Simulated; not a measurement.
# LaAu2F, r2SCAN with spin-orbit coupling: a self-consistent calculation at fixed positions

Program: an electronic-structure code (development build), plane waves with its own PAW datasets. The cell is a known structure type with other elements put in, then strained and with its atoms displaced. It was generated, and needn't be a real material.

## Input

Lengths are in Å, energies in eV and positions fractional. Keys for the starting density, mixing and convergence are left out.

```yaml
crystal:
  lattice:
    - [-0.031881, 3.414761, 3.547851]
    - [3.390177, -0.042271, 3.558241]
    - [3.386868, 3.421841, -0.038962]
  atoms:
    - { symbol: La, position: [0.495925, 0.482972, 0.517037] }
    - { symbol: Au, position: [0.252733, 0.273758, 0.209506] }
    - { symbol: Au, position: [0.741415, 0.756617, 0.750769] }
    - { symbol: F, position: [0.003108, 0.015798, 0.971419] }
kpoints:
  mp_grid: { grid: [5, 5, 5], shift: [0.5, 0.0, 0.5] }
magnetization:
  noncollinear: true
  spin_orbit: true
scf:
  occupations: { method: methfessel_paxton, width: 0.0154 }
hamiltonian:
  pseudopotentials: { kind: paw_fr }
  xc: r2scan
basis:
  ecutwfc: 500
```

## Result

- Free energy: -33338.9791 eV per cell, -8334.7448 eV per atom (its zero depends on the PAW datasets)
- Energy extrapolated to zero smearing: -33338.9791 eV per cell
- Valence electrons: 56
- k-points at the start of the run: 63
- Spin: spinor wavefunctions, with every site's spin moment under 0.01 μB

Electrons near each atom are the smooth valence density's integral over a sphere (radii in Å: La 1.40, Au 1.40, F 0.96). The spheres may overlap, only waves up to 11 Å⁻¹ are summed, and the values aren't ionic charges.

| Atom | Electrons |
|---|---|
| La 1 | 8.21 |
| Au 2 | 17.90 |
| Au 3 | 17.89 |
| F 4 | 6.62 |

Long-wave Fourier components of the smooth valence density, as its integral over the cell times exp(-iG·r), in electrons:

| h k l | d, Å | Re | Im |
|---|---|---|---|
| 0 1 0 | 4.028 | -1.21 | -1.09 |
| 0 0 1 | 4.022 | 3.97 | 2.21 |
| 1 0 0 | 4.013 | -0.67 | -0.29 |
| 1 1 1 | 3.963 | -0.73 | 0.17 |
| 1 1 0 | 3.572 | -15.7 | 2.08 |
| 1 0 1 | 3.439 | -15.1 | -3.22 |
| 0 1 1 | 3.404 | -15.2 | -0.31 |
| 0 1 -1 | 2.495 | 26.1 | -4.97 |
| 1 0 -1 | 2.475 | 26.4 | -2.65 |
| 2 1 1 | 2.460 | 26.6 | 1.60 |
| 1 2 1 | 2.454 | 26.5 | -0.75 |
| 1 -1 0 | 2.432 | 26.1 | 2.31 |
| 1 1 2 | 2.407 | 25.2 | 4.09 |
| 1 1 -1 | 2.148 | -1.00 | -1.01 |

This state isn't known to be the ground state.
